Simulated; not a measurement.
# F6TlRb3, PBE: a self-consistent calculation at fixed positions

Program: an electronic-structure code (development build), plane waves with its own PAW datasets. The cell is a known structure type with other elements put in, then strained and with its atoms displaced. It was generated, and needn't be a real material.

## Input

Lengths are in Å, energies in eV and positions fractional. Keys for the starting density, mixing and convergence are left out.

```yaml
crystal:
  lattice:
    - [0.01815, 6.628906, -0.041362]
    - [6.574645, 0.01815, 0.108453]
    - [3.21941, 3.35289, -4.606072]
  atoms:
    - { symbol: F, position: [0.981173, 0.285516, 0.031885] }
    - { symbol: F, position: [0.27504, 0.982895, 0.014366] }
    - { symbol: F, position: [0.984204, 0.722158, 0.016363] }
    - { symbol: F, position: [0.694096, 0.005654, 0.970617] }
    - { symbol: Tl, position: [0.006088, 0.999146, 0.974016] }
    - { symbol: F, position: [0.218668, 0.221987, 0.570415] }
    - { symbol: F, position: [0.810944, 0.80006, 0.402956] }
    - { symbol: Rb, position: [0.520726, 0.488886, 0.992319] }
    - { symbol: Rb, position: [0.722558, 0.253087, 0.527895] }
    - { symbol: Rb, position: [0.233239, 0.738636, 0.504632] }
kpoints:
  mp_grid: { grid: [4, 4, 4], shift: [0.5, 0.5, 0.5] }
magnetization:
  spin_polarized: false
scf:
  occupations: { method: fermi_dirac }
  lower_state_search: "off"
hamiltonian:
  pseudopotentials: { kind: paw }
  xc: pbe
basis:
  ecutwfc: 420
```

## Result

- Free energy: -26097.6434 eV per cell, -2609.7643 eV per atom (its zero depends on the PAW datasets)
- Energy extrapolated to zero smearing: -26097.6434 eV per cell
- Valence electrons: 82
- k-points at the start of the run: 32
- Spin: not polarised

Electrons near each atom are the smooth valence density's integral over a sphere (radii in Å: F 0.96, Tl 1.40, Rb 1.40). The spheres may overlap, only waves up to 11 Å⁻¹ are summed, and the values aren't ionic charges.

| Atom | Electrons |
|---|---|
| F 1 | 6.72 |
| F 2 | 6.80 |
| F 3 | 6.96 |
| F 4 | 6.74 |
| Tl 5 | 12.91 |
| F 6 | 6.80 |
| F 7 | 6.75 |
| Rb 8 | 7.45 |
| Rb 9 | 7.51 |
| Rb 10 | 7.47 |

Long-wave Fourier components of the smooth valence density, as its integral over the cell times exp(-iG·r), in electrons:

| h k l | d, Å | Re | Im |
|---|---|---|---|
| 0 1 0 | 5.448 | 16.8 | -0.17 |
| 1 0 1 | 5.426 | 14.3 | 0.41 |
| 1 0 0 | 5.361 | 16.8 | 1.28 |
| 0 1 1 | 5.280 | 18.7 | 2.43 |
| 1 1 1 | 4.681 | 9.01 | -1.24 |
| 1 -1 0 | 4.653 | 9.29 | -3.90 |
| 0 0 1 | 4.637 | 17.7 | 0.78 |
| 1 -1 1 | 3.339 | 4.22 | -0.80 |
| 1 1 0 | 3.319 | 7.29 | 2.15 |
| 2 0 1 | 3.314 | 35.7 | -1.29 |
| 0 2 1 | 3.286 | 34.2 | 4.50 |
| 1 1 2 | 3.271 | 2.59 | 1.45 |
| 1 -1 -1 | 3.233 | 5.82 | -0.48 |
| 2 -1 1 | 2.835 | -5.33 | -0.29 |

This state isn't known to be the ground state.
